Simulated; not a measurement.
# Cd3Lu, PBE: a self-consistent calculation at fixed positions

Program: an electronic-structure code (development build), plane waves with its own PAW datasets. The cell is disordered. It was generated, and needn't be a real material.

## Input

Lengths are in Å, energies in eV and positions fractional. Keys for the starting density, mixing and convergence are left out.

```yaml
crystal:
  lattice:
    - [4.649214, -0.712651, 0.635166]
    - [0.214402, 4.80493, 0.281507]
    - [0.180676, -0.656117, 4.057837]
  atoms:
    - { symbol: Cd, position: [0.973525, 0.279631, 0.742324] }
    - { symbol: Cd, position: [0.889241, 0.912809, 0.21708] }
    - { symbol: Cd, position: [0.41462, 0.184524, 0.206618] }
    - { symbol: Lu, position: [0.500678, 0.652739, 0.771588] }
kpoints:
  mp_grid: { grid: [4, 4, 5], shift: [0.0, 0.5, 0.5] }
magnetization:
  spin_polarized: false
scf:
  occupations: { method: fermi_dirac }
  lower_state_search: "off"
hamiltonian:
  pseudopotentials: { kind: paw }
  xc: pbe
basis:
  ecutwfc: 420
```

## Result

- Free energy: -39494.9856 eV per cell, -9873.7464 eV per atom (its zero depends on the PAW datasets)
- Energy extrapolated to zero smearing: -39494.9407 eV per cell
- Valence electrons: 85
- k-points at the start of the run: 40
- Spin: not polarised

Electrons near each atom are the smooth valence density's integral over a sphere (radii in Å: Cd 1.40, Lu 1.40). The spheres may overlap, only waves up to 11 Å⁻¹ are summed, and the values aren't ionic charges.

| Atom | Electrons |
|---|---|
| Cd 1 | 18.92 |
| Cd 2 | 18.98 |
| Cd 3 | 18.96 |
| Lu 4 | 22.87 |

Long-wave Fourier components of the smooth valence density, as its integral over the cell times exp(-iG·r), in electrons:

| h k l | d, Å | Re | Im |
|---|---|---|---|
| 0 1 0 | 4.779 | 5.90 | -6.01 |
| 1 0 0 | 4.636 | -5.89 | 5.02 |
| 0 0 1 | 4.019 | 9.41 | 4.65 |
| 1 -1 0 | 3.470 | 22.0 | 16.5 |
| 1 0 1 | 3.372 | -4.77 | -2.84 |
| 0 1 -1 | 3.208 | 8.54 | 30.5 |
| 1 1 0 | 3.201 | 2.89 | -7.11 |
| 0 1 1 | 2.959 | -3.06 | -27.7 |
| 1 -1 1 | 2.937 | -32.1 | -11.2 |
| 1 0 -1 | 2.785 | -3.35 | 2.56 |
| 1 1 1 | 2.603 | 42.0 | 17.3 |
| 1 1 -1 | 2.415 | -40.6 | -10.6 |
| 1 -1 -1 | 2.397 | 35.5 | 5.99 |
| 0 2 0 | 2.389 | -17.9 | -7.99 |

This state isn't known to be the ground state.
